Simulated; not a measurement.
# Te4SnCdRu2, PBE: a self-consistent calculation at fixed positions

Program: an electronic-structure code (development build), plane waves with its own PAW datasets. The cell is a known structure type with other elements put in, then strained and with its atoms displaced. It was generated, and needn't be a real material.

## Input

Lengths are in Å, energies in eV and positions fractional. Keys for the starting density, mixing and convergence are left out.

```yaml
crystal:
  lattice:
    - [-0.059883, 6.134192, -0.048356]
    - [6.006006, -0.059883, -0.008186]
    - [2.981063, 3.084419, -5.754454]
  atoms:
    - { symbol: Te, position: [0.380032, 0.395572, 0.731244] }
    - { symbol: Te, position: [0.578536, 0.135896, 0.278371] }
    - { symbol: Te, position: [0.854795, 0.857396, 0.705828] }
    - { symbol: Te, position: [0.092522, 0.601432, 0.286712] }
    - { symbol: Sn, position: [0.501233, 0.4946, 0.989375] }
    - { symbol: Cd, position: [0.063644, 0.028369, 0.945301] }
    - { symbol: Ru, position: [0.743473, 0.246363, 0.509275] }
    - { symbol: Ru, position: [0.264734, 0.727128, 0.492148] }
kpoints:
  mp_grid: { grid: [4, 4, 3], shift: [0.0, 0.0, 0.5] }
magnetization:
  spin_polarized: false
scf:
  occupations: { method: fermi_dirac }
  lower_state_search: "off"
hamiltonian:
  pseudopotentials: { kind: paw }
  xc: pbe
basis:
  ecutwfc: 420
```

## Result

- Free energy: -53950.7454 eV per cell, -6743.8432 eV per atom (its zero depends on the PAW datasets)
- Energy extrapolated to zero smearing: -53950.6665 eV per cell
- Valence electrons: 130
- k-points at the start of the run: 26
- Spin: not polarised

Electrons near each atom are the smooth valence density's integral over a sphere (radii in Å: Te 1.40, Sn 1.40, Cd 1.40, Ru 1.40). The spheres may overlap, only waves up to 11 Å⁻¹ are summed, and the values aren't ionic charges.

| Atom | Electrons |
|---|---|
| Te 1 | 14.63 |
| Te 2 | 14.34 |
| Te 3 | 14.39 |
| Te 4 | 14.37 |
| Sn 5 | 12.71 |
| Cd 6 | 18.94 |
| Ru 7 | 15.44 |
| Ru 8 | 15.44 |

Long-wave Fourier components of the smooth valence density, as its integral over the cell times exp(-iG·r), in electrons:

| h k l | d, Å | Re | Im |
|---|---|---|---|
| 0 0 1 | 5.726 | -10.1 | 6.75 |
| 1 0 1 | 5.443 | 2.74 | -3.98 |
| 1 0 0 | 5.370 | 0.61 | -6.18 |
| 0 1 1 | 5.325 | 4.63 | -0.61 |
| 0 1 0 | 5.312 | -0.11 | -3.43 |
| 1 -1 0 | 4.334 | 2.29 | -4.82 |
| 1 1 1 | 4.249 | 2.66 | -7.46 |
| 1 -1 1 | 3.471 | 39.9 | 40.5 |
| 1 -1 -1 | 3.440 | 47.9 | -50.5 |
| 1 1 2 | 3.434 | 50.7 | -34.4 |
| 1 1 0 | 3.390 | 35.9 | 33.6 |
| 1 0 2 | 3.264 | 11.9 | 2.41 |
| 0 1 2 | 3.226 | 6.45 | 3.47 |
| 1 0 -1 | 3.217 | 4.54 | -9.05 |

This state isn't known to be the ground state.
